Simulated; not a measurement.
# Tl12As4S12, r2SCAN: a self-consistent calculation at fixed positions

Program: an electronic-structure code (development build), plane waves with its own PAW datasets. The cell is a slab in vacuum. It was generated, and needn't be a real material.

## Input

Lengths are in Å, energies in eV and positions fractional. Keys for the starting density, mixing and convergence are left out.

```yaml
crystal:
  lattice:
    - [6.183753, 0.0, 0.0]
    - [-1.517306, -5.992163, 0.0]
    - [0.0, 0.0, 34.014449]
  atoms:
    - { symbol: Tl, position: [0.856276, 0.850987, 0.048298] }
    - { symbol: Tl, position: [0.49617, 0.513015, 0.218949] }
    - { symbol: Tl, position: [0.140829, 0.116111, 0.389252] }
    - { symbol: Tl, position: [0.815024, 0.694807, 0.537464] }
    - { symbol: Tl, position: [0.733536, 0.344087, 0.132719] }
    - { symbol: Tl, position: [0.372612, 0.919979, 0.281163] }
    - { symbol: Tl, position: [0.981892, 0.536859, 0.445991] }
    - { symbol: Tl, position: [0.671785, 0.176261, 0.606452] }
    - { symbol: Tl, position: [0.339365, 0.666438, 0.119585] }
    - { symbol: Tl, position: [0.968627, 0.294262, 0.279647] }
    - { symbol: Tl, position: [0.59895, 0.93409, 0.436709] }
    - { symbol: Tl, position: [0.249713, 0.581996, 0.613752] }
    - { symbol: As, position: [0.375364, 0.429765, 0.033993] }
    - { symbol: As, position: [0.039337, 0.002423, 0.190976] }
    - { symbol: As, position: [0.710893, 0.622663, 0.357066] }
    - { symbol: As, position: [0.303607, 0.254004, 0.513257] }
    - { symbol: S, position: [0.199743, 0.142718, 0.133766] }
    - { symbol: S, position: [0.811089, 0.761606, 0.290765] }
    - { symbol: S, position: [0.429315, 0.378596, 0.455272] }
    - { symbol: S, position: [0.075479, 0.937195, 0.615498] }
    - { symbol: S, position: [0.360014, 0.013238, 0.022669] }
    - { symbol: S, position: [0.995738, 0.638422, 0.192273] }
    - { symbol: S, position: [0.646424, 0.250248, 0.350819] }
    - { symbol: S, position: [0.302953, 0.807332, 0.517191] }
    - { symbol: S, position: [0.034974, 0.3703, 0.030098] }
    - { symbol: S, position: [0.669363, 0.980381, 0.188048] }
    - { symbol: S, position: [0.316038, 0.578129, 0.358168] }
    - { symbol: S, position: [0.970191, 0.213318, 0.512686] }
kpoints:
  mp_grid: { grid: [3, 3, 1], shift: [0.5, 0.5, 0.0] }
magnetization:
  spin_polarized: false
scf:
  occupations: { method: fermi_dirac }
  lower_state_search: "off"
hamiltonian:
  pseudopotentials: { kind: paw }
  xc: r2scan
basis:
  ecutwfc: 500
```

## Result

- Free energy: -167836.1179 eV per cell, -5994.1471 eV per atom (its zero depends on the PAW datasets)
- Energy extrapolated to zero smearing: -167836.0591 eV per cell
- Valence electrons: 288
- k-points at the start of the run: 5
- Spin: not polarised

Electrons near each atom are the smooth valence density's integral over a sphere (radii in Å: Tl 1.40, As 1.40, S 1.32). The spheres may overlap, only waves up to 11 Å⁻¹ are summed, and the values aren't ionic charges.

| Atom | Electrons |
|---|---|
| Tl 1 | 11.11 |
| Tl 2 | 11.15 |
| Tl 3 | 11.15 |
| Tl 4 | 11.15 |
| Tl 5 | 11.18 |
| Tl 6 | 11.13 |
| Tl 7 | 11.16 |
| Tl 8 | 11.09 |
| Tl 9 | 11.13 |
| Tl 10 | 11.13 |
| Tl 11 | 11.13 |
| Tl 12 | 11.16 |
| As 13 | 13.98 |
| As 14 | 14.24 |
| As 15 | 13.95 |
| As 16 | 14.31 |
| S 17 | 5.26 |
| S 18 | 5.18 |
| S 19 | 5.34 |
| S 20 | 5.11 |
| S 21 | 5.04 |
| S 22 | 5.34 |
| S 23 | 5.27 |
| S 24 | 5.09 |
| S 25 | 5.36 |
| S 26 | 5.29 |
| S 27 | 5.19 |
| S 28 | 5.50 |

Long-wave Fourier components of the smooth valence density, as its integral over the cell times exp(-iG·r), in electrons:

| h k l | d, Å | Re | Im |
|---|---|---|---|
| 0 0 1 | 34.014 | -53.3 | -115 |
| 0 0 2 | 17.007 | 36.6 | -41.5 |
| 0 0 3 | 11.338 | -10.3 | -4.20 |
| 0 0 4 | 8.504 | -1.80 | -21.5 |
| 0 0 5 | 6.803 | 25.4 | -11.9 |
| 1 0 0 | 5.995 | 1.88 | -9.95 |
| 0 1 0 | 5.992 | -12.1 | -2.42 |
| 1 0 1 | 5.904 | 3.22 | -6.55 |
| 1 0 -1 | 5.904 | -9.35 | -3.39 |
| 0 1 1 | 5.901 | 3.57 | 4.00 |
| 0 1 -1 | 5.901 | -3.90 | -0.05 |
| 0 0 6 | 5.669 | 14.7 | -13.5 |
| 1 0 2 | 5.654 | -17.4 | -18.5 |
| 1 0 -2 | 5.654 | 8.15 | -10.4 |

This state isn't known to be the ground state.
